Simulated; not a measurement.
# S8Cu6Sb2, PBE +U: a self-consistent calculation at fixed positions

Program: an electronic-structure code (development build), plane waves with its own PAW datasets. The cell is a crystal's, with a point defect. It was generated, and needn't be a real material.

## Input

Lengths are in Å, energies in eV and positions fractional. Keys for the starting density, mixing and convergence are left out.

```yaml
crystal:
  lattice:
    - [-0.066207, 5.371343, 5.459828]
    - [5.454364, -0.007966, 5.401588]
    - [5.352292, 5.211029, 0.094106]
  atoms:
    - { symbol: S, position: [0.161249, 0.127192, 0.100158] }
    - { symbol: S, position: [0.375701, 0.841855, 0.908725] }
    - { symbol: S, position: [0.154727, 0.130641, 0.609666] }
    - { symbol: S, position: [0.857572, 0.363612, 0.905831] }
    - { symbol: S, position: [0.635079, 0.129357, 0.118813] }
    - { symbol: S, position: [0.87294, 0.852334, 0.903576] }
    - { symbol: S, position: [0.129527, 0.644894, 0.135365] }
    - { symbol: S, position: [0.861905, 0.879676, 0.337924] }
    - { symbol: Cu, position: [0.249463, 0.234818, 0.290059] }
    - { symbol: Sb, position: [0.813582, 0.736538, 0.72638] }
    - { symbol: Cu, position: [0.485191, 0.9685, 0.005487] }
    - { symbol: Cu, position: [0.505489, 0.990286, 0.515347] }
    - { symbol: Cu, position: [0.99775, 0.486071, 0.525476] }
    - { symbol: Cu, position: [0.006499, 0.482915, 0.027921] }
    - { symbol: Sb, position: [0.517392, 0.471632, 0.025529] }
    - { symbol: Cu, position: [0.980384, 0.036579, 0.501054] }
kpoints:
  mp_grid: { grid: [3, 3, 3], shift: [0.5, 0.5, 0.0] }
magnetization:
  spin_polarized: false
scf:
  occupations: { method: fermi_dirac }
  lower_state_search: "off"
hamiltonian:
  pseudopotentials: { kind: paw }
  xc: pbe
  hubbard:
    projectors: all-electron-ortho-atomic
    sites: [{ species: Cu, l: d, u_eff: 6.43 }]
total_charge: -1
basis:
  ecutwfc: 420
```

## Result

- Free energy: -59909.8002 eV per cell, -3744.3625 eV per atom (its zero depends on the PAW datasets)
- Energy extrapolated to zero smearing: -59909.6970 eV per cell
- Valence electrons: 193
- k-points at the start of the run: 14
- Spin: not polarised

Electrons near each atom are the smooth valence density's integral over a sphere (radii in Å: S 1.32, Cu 1.40, Sb 1.40). The spheres may overlap, only waves up to 11 Å⁻¹ are summed, and the values aren't ionic charges.

| Atom | Electrons |
|---|---|
| S 1 | 5.62 |
| S 2 | 5.73 |
| S 3 | 5.87 |
| S 4 | 5.85 |
| S 5 | 5.78 |
| S 6 | 5.61 |
| S 7 | 5.56 |
| S 8 | 5.53 |
| Cu 9 | 19.34 |
| Sb 10 | 13.70 |
| Cu 11 | 19.09 |
| Cu 12 | 18.91 |
| Cu 13 | 18.95 |
| Cu 14 | 18.86 |
| Sb 15 | 13.95 |
| Cu 16 | 18.60 |

Eigenvalues of the Hubbard occupation matrices (for one spin):

- Cu 9 3d: 0.97 0.98 0.99 0.99 0.99
- Cu 11 3d: 0.95 0.98 0.99 0.99 0.99
- Cu 12 3d: 0.96 0.98 0.99 0.99 0.99
- Cu 13 3d: 0.96 0.98 0.99 0.99 0.99
- Cu 14 3d: 0.96 0.98 0.99 0.99 0.99
- Cu 16 3d: 0.98 0.99 0.99 0.99 0.99

Long-wave Fourier components of the smooth valence density, as its integral over the cell times exp(-iG·r), in electrons:

| h k l | d, Å | Re | Im |
|---|---|---|---|
| 1 0 0 | 6.312 | 21.8 | -4.38 |
| 0 1 0 | 6.219 | 18.3 | -9.17 |
| 1 1 1 | 6.208 | 12.3 | 0.75 |
| 0 0 1 | 6.063 | 5.39 | -8.31 |
| 0 1 1 | 5.434 | -56.8 | 7.17 |
| 1 1 0 | 5.382 | -68.2 | -7.03 |
| 1 0 1 | 5.292 | -56.6 | 4.37 |
| 1 -1 0 | 3.852 | -13.1 | 1.92 |
| 1 2 1 | 3.838 | 2.48 | -3.25 |
| 2 1 1 | 3.829 | -2.70 | 4.08 |
| 1 0 -1 | 3.810 | -1.95 | -3.97 |
| 1 1 2 | 3.733 | -11.1 | -7.55 |
| 0 1 -1 | 3.720 | -0.46 | 7.73 |
| 1 -1 -1 | 3.297 | -21.1 | 1.96 |

This state isn't known to be the ground state.
